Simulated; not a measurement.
# Yb4Ge7BNi4, a composed functional: a self-consistent calculation at fixed positions

Program: an electronic-structure code (development build), plane waves with its own PAW datasets. The cell is a crystal's, with a point defect. It was generated, and needn't be a real material.

## Input

Lengths are in Å, energies in eV and positions fractional. Keys for the starting density, mixing and convergence are left out.

```yaml
crystal:
  lattice:
    - [0.025179, 8.065779, -0.100961]
    - [4.106831, 0.01223, 0.045794]
    - [1.977902, 4.133351, -7.60946]
  atoms:
    - { symbol: Yb, position: [0.270696, 0.292117, 0.411907] }
    - { symbol: Yb, position: [0.694805, 0.658636, 0.586378] }
    - { symbol: Yb, position: [0.754305, 0.480154, 0.006992] }
    - { symbol: Yb, position: [0.240201, 0.363809, 0.032481] }
    - { symbol: Ge, position: [0.687414, 0.315972, 0.336664] }
    - { symbol: Ge, position: [0.95668, 0.243609, 0.407136] }
    - { symbol: Ge, position: [0.351085, 0.670926, 0.63593] }
    - { symbol: Ge, position: [0.045468, 0.664637, 0.649772] }
    - { symbol: Ge, position: [0.030916, 0.02959, 0.868006] }
    - { symbol: Ge, position: [0.892112, 0.866683, 0.184169] }
    - { symbol: Ge, position: [0.431634, 0.868045, 0.146348] }
    - { symbol: B, position: [0.557279, 0.101248, 0.793369] }
    - { symbol: Ni, position: [0.414773, 0.227915, 0.662332] }
    - { symbol: Ni, position: [0.876325, 0.097277, 0.715457] }
    - { symbol: Ni, position: [0.605653, 0.782716, 0.288362] }
    - { symbol: Ni, position: [0.09488, 0.826199, 0.313064] }
kpoints:
  mp_grid: { grid: [3, 5, 3], shift: [0.5, 0.0, 0.0] }
magnetization:
  spin_polarized: false
scf:
  occupations: { method: fermi_dirac, width: 0.0347 }
  lower_state_search: "off"
hamiltonian:
  pseudopotentials: { kind: paw }
  xc: { exchange: { slater: 0.62, rpw86: 0.38 }, correlation: lyp }
basis:
  ecutwfc: 420
```

## Result

- Free energy: -107422.3046 eV per cell, -6713.8940 eV per atom (its zero depends on the PAW datasets)
- Energy extrapolated to zero smearing: -107422.2816 eV per cell
- Valence electrons: 269
- k-points at the start of the run: 23
- Spin: not polarised

Electrons near each atom are the smooth valence density's integral over a sphere (radii in Å: Yb 1.40, Ge 1.40, B 1.15, Ni 1.38). The spheres may overlap, only waves up to 11 Å⁻¹ are summed, and the values aren't ionic charges.

| Atom | Electrons |
|---|---|
| Yb 1 | 22.35 |
| Yb 2 | 22.40 |
| Yb 3 | 22.27 |
| Yb 4 | 22.14 |
| Ge 5 | 13.71 |
| Ge 6 | 13.61 |
| Ge 7 | 13.95 |
| Ge 8 | 13.36 |
| Ge 9 | 13.28 |
| Ge 10 | 13.67 |
| Ge 11 | 13.20 |
| B 12 | 2.54 |
| Ni 13 | 18.60 |
| Ni 14 | 18.12 |
| Ni 15 | 18.62 |
| Ni 16 | 18.21 |

Long-wave Fourier components of the smooth valence density, as its integral over the cell times exp(-iG·r), in electrons:

| h k l | d, Å | Re | Im |
|---|---|---|---|
| 0 0 1 | 7.579 | -28.6 | -14.9 |
| 1 0 1 | 7.194 | 6.63 | 8.42 |
| 1 0 0 | 7.046 | 10.5 | 5.61 |
| 1 0 2 | 4.331 | 1.54 | 17.6 |
| 1 0 -1 | 4.234 | 8.90 | -2.37 |
| 2 0 1 | 4.032 | -41.9 | 18.0 |
| 0 1 0 | 3.986 | -9.25 | -3.15 |
| 0 1 1 | 3.940 | 13.5 | -7.39 |
| 0 0 2 | 3.789 | -10.3 | -19.2 |
| 1 1 1 | 3.669 | -10.8 | 6.21 |
| 1 -1 0 | 3.649 | 46.8 | -0.45 |
| 2 0 2 | 3.597 | -14.6 | -0.17 |
| 2 0 0 | 3.523 | -23.1 | 7.09 |
| 1 -1 1 | 3.329 | -4.43 | -0.28 |

This state isn't known to be the ground state.
